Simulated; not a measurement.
# Pd2Ir4O7, PBE: a self-consistent calculation at fixed positions

Program: an electronic-structure code (development build), plane waves with its own PAW datasets. The cell is a known structure type with other elements put in, at an estimated volume. It was generated, and needn't be a real material.

## Input

Lengths are in Å, energies in eV and positions fractional. Keys for the starting density, mixing and convergence are left out.

```yaml
crystal:
  lattice:
    - [0.0, 4.062153, 4.062153]
    - [4.062153, 0.0, 4.062153]
    - [4.062153, 4.062153, 0.0]
  atoms:
    - { symbol: Pd, position: [0.0, 0.0, 0.0] }
    - { symbol: Pd, position: [0.25, 0.25, 0.25] }
    - { symbol: Ir, position: [0.6158, 0.6158, 0.6158] }
    - { symbol: Ir, position: [0.1526, 0.6158, 0.6158] }
    - { symbol: Ir, position: [0.6158, 0.6158, 0.1526] }
    - { symbol: Ir, position: [0.6158, 0.1526, 0.6158] }
    - { symbol: O, position: [0.757, 0.243, 0.243] }
    - { symbol: O, position: [0.757, 0.243, 0.757] }
    - { symbol: O, position: [0.243, 0.757, 0.757] }
    - { symbol: O, position: [0.243, 0.757, 0.243] }
    - { symbol: O, position: [0.757, 0.757, 0.243] }
    - { symbol: O, position: [0.243, 0.243, 0.757] }
    - { symbol: O, position: [0.75, 0.75, 0.75] }
kpoints:
  mp_grid: { grid: [4, 4, 4], shift: [0.0, 0.0, 0.0] }
magnetization:
  spin_polarized: false
scf:
  occupations: { method: methfessel_paxton, width: 0.0544 }
  lower_state_search: "off"
hamiltonian:
  pseudopotentials: { kind: paw }
  xc: pbe
basis:
  ecutwfc: 420
```

## Result

- Free energy: -65625.7661 eV per cell, -5048.1359 eV per atom (its zero depends on the PAW datasets)
- Energy extrapolated to zero smearing: -65625.7658 eV per cell
- Valence electrons: 146
- k-points at the start of the run: 8
- Spin: not polarised

Electrons near each atom are the smooth valence density's integral over a sphere (radii in Å: Pd 1.40, Ir 1.40, O 0.95). The spheres may overlap, only waves up to 11 Å⁻¹ are summed, and the values aren't ionic charges.

| Atom | Electrons |
|---|---|
| Pd 1 | 18.27 |
| Pd 2 | 17.14 |
| Ir 3 | 17.97 |
| Ir 4 | 17.97 |
| Ir 5 | 17.97 |
| Ir 6 | 17.97 |
| O 7 | 6.10 |
| O 8 | 6.10 |
| O 9 | 6.10 |
| O 10 | 6.10 |
| O 11 | 6.10 |
| O 12 | 6.10 |
| O 13 | 6.11 |

Long-wave Fourier components of the smooth valence density, as its integral over the cell times exp(-iG·r), in electrons:

| h k l | d, Å | Re | Im |
|---|---|---|---|
| 0 0 1 | 4.691 | -6.01 | 5.82 |
| 0 1 0 | 4.691 | -6.01 | 5.82 |
| 1 0 0 | 4.691 | -6.01 | 5.82 |
| 1 1 1 | 4.691 | -6.01 | -5.82 |
| 0 1 1 | 4.062 | 10.7 | 0.00 |
| 1 0 1 | 4.062 | 10.7 | 0.00 |
| 1 1 0 | 4.062 | 10.7 | 0.00 |
| 0 1 -1 | 2.872 | 18.9 | 0.00 |
| 1 0 -1 | 2.872 | 18.9 | 0.00 |
| 1 1 2 | 2.872 | 18.9 | 0.00 |
| 1 2 1 | 2.872 | 18.9 | 0.00 |
| 1 -1 0 | 2.872 | 18.9 | 0.00 |
| 2 1 1 | 2.872 | 18.9 | 0.00 |
| 0 1 2 | 2.450 | 19.3 | 17.3 |

This state isn't known to be the ground state.
